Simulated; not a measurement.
# Rb4K2F12V2, r2SCAN: a self-consistent calculation at fixed positions

Program: an electronic-structure code (development build), plane waves with its own PAW datasets. The cell is strained, with displaced atoms. It was generated, and needn't be a real material.

## Input

Lengths are in Å, energies in eV and positions fractional. Keys for the starting density, mixing and convergence are left out.

```yaml
crystal:
  lattice:
    - [-4.401648, 8.880184, 4.464702]
    - [4.383259, 0.039776, 4.36676]
    - [4.445854, 4.473604, -0.022818]
  atoms:
    - { symbol: Rb, position: [0.125055, 0.375255, 0.237847] }
    - { symbol: Rb, position: [0.629232, 0.870285, 0.250468] }
    - { symbol: Rb, position: [0.363876, 0.125181, 0.756602] }
    - { symbol: Rb, position: [0.870944, 0.64693, 0.73497] }
    - { symbol: K, position: [0.249296, 0.757604, 0.506252] }
    - { symbol: K, position: [0.73844, 0.263563, 0.498265] }
    - { symbol: F, position: [0.392499, 0.613999, 0.211385] }
    - { symbol: F, position: [0.893616, 0.119765, 0.222124] }
    - { symbol: F, position: [0.106732, 0.883234, 0.23275] }
    - { symbol: F, position: [0.605335, 0.398281, 0.211726] }
    - { symbol: F, position: [0.115099, 0.912629, 0.757436] }
    - { symbol: F, position: [0.608688, 0.392541, 0.775973] }
    - { symbol: F, position: [0.387202, 0.594384, 0.792809] }
    - { symbol: F, position: [0.892504, 0.114913, 0.775279] }
    - { symbol: F, position: [0.10954, 0.325015, 0.785419] }
    - { symbol: F, position: [0.619977, 0.836332, 0.774041] }
    - { symbol: F, position: [0.38489, 0.187899, 0.209254] }
    - { symbol: F, position: [0.899434, 0.682191, 0.199291] }
    - { symbol: V, position: [0.997186, 0.992404, 0.014313], spin: 2.0 }
    - { symbol: V, position: [0.497232, 0.501433, 0.99711], spin: 2.0 }
kpoints:
  mp_grid: { grid: [2, 4, 4], shift: [0.0, 0.5, 0.0] }
magnetization:
  spin_polarized: true
scf:
  occupations: { method: fermi_dirac }
hamiltonian:
  pseudopotentials: { kind: paw }
  xc: r2scan
basis:
  ecutwfc: 500
```

## Result

- Free energy: -31776.8800 eV per cell, -1588.8440 eV per atom (its zero depends on the PAW datasets)
- Energy extrapolated to zero smearing: -31776.8734 eV per cell
- Valence electrons: 164
- k-points at the start of the run: 16
- Spin: collinear
- Total spin moment of the cell: about 4.0 μB

Electrons near each atom are the smooth valence density's integral over a sphere (radii in Å: Rb 1.40, K 1.40, F 0.96, V 1.40). The spheres may overlap, only waves up to 11 Å⁻¹ are summed, and the values aren't ionic charges. The spin moments are the program's own, from other spheres that don't overlap.

| Atom | Electrons | Spin moment, μB |
|---|---|---|
| Rb 1 | 7.45 | 0.00 |
| Rb 2 | 7.44 | 0.00 |
| Rb 3 | 7.45 | 0.00 |
| Rb 4 | 7.45 | 0.00 |
| K 5 | 7.94 | 0.00 |
| K 6 | 7.95 | 0.00 |
| F 7 | 6.76 | 0.01 |
| F 8 | 6.75 | 0.01 |
| F 9 | 6.75 | 0.02 |
| F 10 | 6.76 | 0.01 |
| F 11 | 6.74 | 0.01 |
| F 12 | 6.76 | 0.01 |
| F 13 | 6.77 | 0.01 |
| F 14 | 6.74 | 0.01 |
| F 15 | 6.75 | 0.00 |
| F 16 | 6.74 | 0.01 |
| F 17 | 6.77 | 0.02 |
| F 18 | 6.79 | 0.01 |
| V 19 | 13.05 | 1.43 |
| V 20 | 13.13 | 1.48 |

Long-wave Fourier components of the smooth valence density, as its integral over the cell times exp(-iG·r), in electrons:

| h k l | d, Å | Re | Im |
|---|---|---|---|
| 1 0 0 | 10.248 | 0.54 | -0.76 |
| 1 0 1 | 5.372 | -1.15 | -2.04 |
| 0 1 1 | 5.327 | -1.38 | -0.16 |
| 0 1 0 | 5.278 | -0.08 | -0.07 |
| 0 0 1 | 5.145 | 22.5 | -0.05 |
| 2 0 0 | 5.124 | 20.7 | -0.71 |
| 1 1 1 | 5.109 | 20.7 | 0.41 |
| 1 -1 0 | 5.049 | 26.5 | -0.89 |
| 2 0 1 | 4.447 | 36.9 | -0.19 |
| 1 -1 -1 | 4.418 | 36.5 | 1.97 |
| 1 1 0 | 4.402 | 37.0 | 1.02 |
| 1 0 -1 | 4.085 | -1.00 | 0.24 |
| 2 1 1 | 4.069 | 1.39 | -1.22 |
| 2 -1 0 | 4.029 | -1.03 | -0.66 |

This state isn't known to be the ground state.
